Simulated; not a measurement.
# KNiB6, PBE: a self-consistent calculation at fixed positions

Program: an electronic-structure code (development build), plane waves with its own PAW datasets. The cell is a known structure type with other elements put in, at an estimated volume. It was generated, and needn't be a real material.

## Input

Lengths are in Å, energies in eV and positions fractional. Keys for the starting density, mixing and convergence are left out.

```yaml
crystal:
  lattice:
    - [3.368098, 1.944573, 2.191178]
    - [-3.368098, 1.944573, 2.191178]
    - [0.0, -3.889147, 2.191178]
  atoms:
    - { symbol: K, position: [0.5, 0.5001, 0.5] }
    - { symbol: Ni, position: [0.0, 0.0, 0.0] }
    - { symbol: B, position: [0.2787, 0.2787, 0.9493] }
    - { symbol: B, position: [0.9493, 0.2787, 0.2787] }
    - { symbol: B, position: [0.2787, 0.9493, 0.2787] }
    - { symbol: B, position: [0.0507, 0.7213, 0.7213] }
    - { symbol: B, position: [0.7213, 0.7213, 0.0507] }
    - { symbol: B, position: [0.7213, 0.0507, 0.7213] }
kpoints:
  mp_grid: { grid: [4, 4, 4], shift: [0.0, 0.0, 0.0] }
magnetization:
  spin_polarized: false
scf:
  occupations: { method: methfessel_paxton, width: 0.1456 }
  lower_state_search: "off"
hamiltonian:
  pseudopotentials: { kind: paw }
  xc: pbe
basis:
  ecutwfc: 420
```

## Result

- Free energy: -8292.2671 eV per cell, -1036.5334 eV per atom (its zero depends on the PAW datasets)
- Energy extrapolated to zero smearing: -8292.2648 eV per cell
- Valence electrons: 45
- k-points at the start of the run: 24
- Spin: not polarised

Electrons near each atom are the smooth valence density's integral over a sphere (radii in Å: K 1.40, Ni 1.38, B 1.15). The spheres may overlap, only waves up to 11 Å⁻¹ are summed, and the values aren't ionic charges.

| Atom | Electrons |
|---|---|
| K 1 | 8.37 |
| Ni 2 | 20.56 |
| B 3 | 2.84 |
| B 4 | 2.84 |
| B 5 | 2.84 |
| B 6 | 2.84 |
| B 7 | 2.84 |
| B 8 | 2.84 |

Long-wave Fourier components of the smooth valence density, as its integral over the cell times exp(-iG·r), in electrons:

| h k l | d, Å | Re | Im |
|---|---|---|---|
| 0 0 1 | 4.363 | 11.3 | 0.00 |
| 1 0 0 | 4.363 | 11.3 | 0.00 |
| 0 1 0 | 4.363 | 11.3 | 0.00 |
| 1 0 -1 | 3.368 | 19.9 | 0.00 |
| 0 1 -1 | 3.368 | 19.9 | 0.00 |
| 1 -1 0 | 3.368 | 19.9 | 0.00 |
| 1 0 1 | 2.864 | 16.6 | 0.00 |
| 0 1 1 | 2.864 | 16.6 | 0.00 |
| 1 1 0 | 2.864 | 16.6 | 0.00 |
| 1 1 -1 | 2.666 | 10.7 | 0.00 |
| 1 -1 -1 | 2.666 | 10.7 | 0.00 |
| 1 -1 1 | 2.666 | 10.7 | 0.00 |
| 1 1 1 | 2.191 | 4.03 | 0.00 |
| 0 0 2 | 2.182 | 13.5 | 0.00 |

This state isn't known to be the ground state.
